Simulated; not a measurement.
# O4La8, LDA with spin-orbit coupling: a self-consistent calculation at fixed positions

Program: an electronic-structure code (development build), plane waves with its own PAW datasets. The cell is a known structure type with other elements put in, at an estimated volume. It was generated, and needn't be a real material.

## Input

Lengths are in Å, energies in eV and positions fractional. Keys for the starting density, mixing and convergence are left out.

```yaml
crystal:
  lattice:
    - [5.946969, 0.0, 0.0]
    - [0.0, 7.567156, 0.0]
    - [0.0, 0.0, 6.543549]
  atoms:
    - { symbol: O, position: [0.0, 0.375, 0.25] }
    - { symbol: O, position: [0.5, 0.125, 0.75] }
    - { symbol: O, position: [0.0, 0.625, 0.75] }
    - { symbol: O, position: [0.5, 0.875, 0.25] }
    - { symbol: La, position: [0.245, 0.125, 0.083] }
    - { symbol: La, position: [0.255, 0.375, 0.583] }
    - { symbol: La, position: [0.745, 0.375, 0.917] }
    - { symbol: La, position: [0.755, 0.125, 0.417] }
    - { symbol: La, position: [0.755, 0.875, 0.917] }
    - { symbol: La, position: [0.745, 0.625, 0.417] }
    - { symbol: La, position: [0.255, 0.625, 0.083] }
    - { symbol: La, position: [0.245, 0.875, 0.583] }
kpoints:
  mp_grid: { grid: [3, 3, 3], shift: [0.0, 0.5, 0.0] }
magnetization:
  noncollinear: true
  spin_orbit: true
scf:
  occupations: { method: fermi_dirac, width: 0.0575 }
hamiltonian:
  pseudopotentials: { kind: paw_fr }
  xc: lda
basis:
  ecutwfc: 420
```

## Result

- Free energy: -50882.6924 eV per cell, -4240.2244 eV per atom (its zero depends on the PAW datasets)
- Energy extrapolated to zero smearing: -50882.6189 eV per cell
- Valence electrons: 112
- k-points at the start of the run: 8
- Spin: spinor wavefunctions, with every site's spin moment under 0.01 μB

Electrons near each atom are the smooth valence density's integral over a sphere (radii in Å: O 0.95, La 1.40). The spheres may overlap, only waves up to 11 Å⁻¹ are summed, and the values aren't ionic charges.

| Atom | Electrons |
|---|---|
| O 1 | 5.56 |
| O 2 | 5.56 |
| O 3 | 5.56 |
| O 4 | 5.56 |
| La 5 | 8.26 |
| La 6 | 8.26 |
| La 7 | 8.26 |
| La 8 | 8.26 |
| La 9 | 8.26 |
| La 10 | 8.26 |
| La 11 | 8.26 |
| La 12 | 8.26 |

Long-wave Fourier components of the smooth valence density, as its integral over the cell times exp(-iG·r), in electrons:

| h k l | d, Å | Re | Im |
|---|---|---|---|
| 1 1 0 | 4.676 | -13.7 | 0.00 |
| 1 -1 0 | 4.676 | -13.7 | 0.00 |
| 1 1 1 | 3.804 | -14.6 | 0.00 |
| 1 1 -1 | 3.804 | 14.6 | 0.00 |
| 1 -1 1 | 3.804 | 14.6 | 0.00 |
| 1 -1 -1 | 3.804 | -14.6 | 0.00 |
| 0 2 1 | 3.275 | 0.57 | 0.00 |
| 0 2 -1 | 3.275 | -0.57 | 0.00 |
| 0 0 2 | 3.272 | -0.35 | 0.00 |
| 2 0 0 | 2.974 | -13.4 | 0.00 |
| 1 2 1 | 2.869 | -25.4 | 0.00 |
| 1 2 -1 | 2.869 | -25.4 | 0.00 |
| 1 -2 1 | 2.869 | 25.4 | 0.00 |
| 1 -2 -1 | 2.869 | 25.4 | 0.00 |

This state isn't known to be the ground state.
